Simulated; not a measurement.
# S2CrSc, r2SCANh: a self-consistent calculation at fixed positions

Program: an electronic-structure code (development build), plane waves with its own PAW datasets. The cell is a known structure type with other elements put in, at an estimated volume. It was generated, and needn't be a real material.

## Input

Lengths are in Å, energies in eV and positions fractional. Keys for the starting density, mixing and convergence are left out.

```yaml
crystal:
  lattice:
    - [1.8404863, 3.18781343, 0.0]
    - [-1.8404863, 3.18781343, 0.0]
    - [0.0, 0.0, 6.012528]
  atoms:
    - { symbol: S, position: [0.3333, 0.3334, 0.776] }
    - { symbol: S, position: [0.6667, 0.6666, 0.2542] }
    - { symbol: Cr, position: [0.3333, 0.3334, 0.4126], spin: 3.0 }
    - { symbol: Sc, position: [0.0, 0.0, 0.0] }
kpoints:
  mp_grid: { grid: [3, 3, 2], shift: [0, 0, 0] }
magnetization:
  spin_polarized: true
scf:
  occupations: { method: fermi_dirac, width: 0.1236 }
hamiltonian:
  pseudopotentials: { kind: paw }
  xc: r2scanh
basis:
  ecutwfc: 500
```

## Result

The hybrid ran on the mesh above. Its free energy and density were then corrected to a 6×6×3 mesh, by adding the change that an r2SCAN run showed between the two meshes.

- Free energy: -7339.2842 eV per cell, -1834.8210 eV per atom (its zero depends on the PAW datasets)
- Valence electrons: 37
- k-points at the start of the run: 8
- Spin: collinear
- Total spin moment of the cell: about 4.5 μB

Electrons near each atom are the smooth valence density's integral over a sphere (radii in Å: S 1.32, Cr 1.40, Sc 1.40). The spheres may overlap, only waves up to 11 Å⁻¹ are summed, and the values aren't ionic charges. The spin moments are the program's own, from other spheres that don't overlap.

| Atom | Electrons | Spin moment, μB |
|---|---|---|
| S 1 | 5.65 | 0.00 |
| S 2 | 5.73 | 0.01 |
| Cr 3 | 13.61 | 3.31 |
| Sc 4 | 9.65 | 0.13 |

Long-wave Fourier components of the smooth valence density, as its integral over the cell times exp(-iG·r), in electrons:

| h k l | d, Å | Re | Im |
|---|---|---|---|
| 0 0 1 | 6.013 | -0.72 | -6.47 |
| 0 1 0 | 3.188 | -1.29 | -8.50 |
| 1 0 0 | 3.188 | -1.28 | -8.51 |
| 1 1 0 | 3.188 | -1.28 | 8.51 |
| 0 0 2 | 3.006 | 5.35 | 9.43 |
| 0 1 1 | 2.816 | 9.63 | 8.67 |
| 0 1 -1 | 2.816 | 9.64 | 3.92 |
| 1 0 1 | 2.816 | 9.62 | 8.67 |
| 1 0 -1 | 2.816 | 9.63 | 3.92 |
| 1 1 1 | 2.816 | 9.63 | -3.92 |
| 1 1 -1 | 2.816 | 9.62 | -8.67 |
| 0 1 2 | 2.187 | 10.1 | -6.50 |
| 0 1 -2 | 2.187 | -1.98 | 0.54 |
| 1 0 2 | 2.187 | 10.1 | -6.49 |

This state isn't known to be the ground state. A hybrid can settle in a wrong state on a partly filled d or f shell, so these values are doubtful.
